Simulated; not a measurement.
# Ti6P4Al2, PBE: a self-consistent calculation at fixed positions

Program: an electronic-structure code (development build), plane waves with its own PAW datasets. The cell is a known structure type with other elements put in, then strained and with its atoms displaced. It was generated, and needn't be a real material.

## Input

Lengths are in Å, energies in eV and positions fractional. Keys for the starting density, mixing and convergence are left out.

```yaml
crystal:
  lattice:
    - [1.689085, 2.917037, -0.012113]
    - [-1.67795, 2.910609, -0.016494]
    - [0.026711, -0.1007, 20.660359]
  atoms:
    - { symbol: Ti, position: [0.000334, 0.992343, 0.000812] }
    - { symbol: Ti, position: [0.000861, 0.98709, 0.501467] }
    - { symbol: P, position: [0.317404, 0.352238, 0.567978] }
    - { symbol: P, position: [0.654143, 0.663874, 0.069033] }
    - { symbol: P, position: [0.318929, 0.352958, 0.929747] }
    - { symbol: P, position: [0.661032, 0.66688, 0.431193] }
    - { symbol: Ti, position: [0.334555, 0.34398, 0.127542] }
    - { symbol: Ti, position: [0.68584, 0.653333, 0.62777] }
    - { symbol: Ti, position: [0.332653, 0.331275, 0.369914] }
    - { symbol: Ti, position: [0.684496, 0.664936, 0.87138] }
    - { symbol: Al, position: [0.997132, 0.001045, 0.251362] }
    - { symbol: Al, position: [0.000836, 0.016712, 0.75074] }
kpoints:
  mp_grid: { grid: [6, 6, 1], shift: [0.0, 0.0, 0.0] }
magnetization:
  spin_polarized: false
scf:
  occupations: { method: fermi_dirac }
  lower_state_search: "off"
hamiltonian:
  pseudopotentials: { kind: paw }
  xc: pbe
basis:
  ecutwfc: 420
```

## Result

- Free energy: -19103.9865 eV per cell, -1591.9989 eV per atom (its zero depends on the PAW datasets)
- Energy extrapolated to zero smearing: -19103.8500 eV per cell
- Valence electrons: 98
- k-points at the start of the run: 20
- Spin: not polarised

Electrons near each atom are the smooth valence density's integral over a sphere (radii in Å: Ti 1.40, P 1.39, Al 1.40). The spheres may overlap, only waves up to 11 Å⁻¹ are summed, and the values aren't ionic charges.

| Atom | Electrons |
|---|---|
| Ti 1 | 11.40 |
| Ti 2 | 11.45 |
| P 3 | 5.34 |
| P 4 | 5.33 |
| P 5 | 5.29 |
| P 6 | 5.22 |
| Ti 7 | 11.17 |
| Ti 8 | 11.15 |
| Ti 9 | 11.11 |
| Ti 10 | 11.19 |
| Al 11 | 1.73 |
| Al 12 | 1.72 |

Long-wave Fourier components of the smooth valence density, as its integral over the cell times exp(-iG·r), in electrons:

| h k l | d, Å | Re | Im |
|---|---|---|---|
| 0 0 1 | 20.660 | 0.05 | 0.00 |
| 0 0 2 | 10.330 | 27.4 | -0.21 |
| 0 0 3 | 6.886 | 0.06 | 0.34 |
| 0 0 4 | 5.165 | -18.6 | -1.55 |
| 0 0 5 | 4.132 | -0.61 | 0.37 |
| 0 0 6 | 3.443 | 10.6 | -0.66 |
| 0 0 7 | 2.951 | -0.30 | -0.15 |
| 1 0 0 | 2.920 | -0.92 | 0.43 |
| 1 1 0 | 2.914 | -2.73 | 1.49 |
| 0 1 0 | 2.910 | -3.85 | 0.97 |
| 1 0 -1 | 2.893 | 15.4 | -1.41 |
| 1 0 1 | 2.890 | -15.8 | 1.25 |
| 1 1 -1 | 2.889 | -14.6 | 1.09 |
| 0 1 -1 | 2.885 | 14.7 | 0.35 |

This state isn't known to be the ground state.
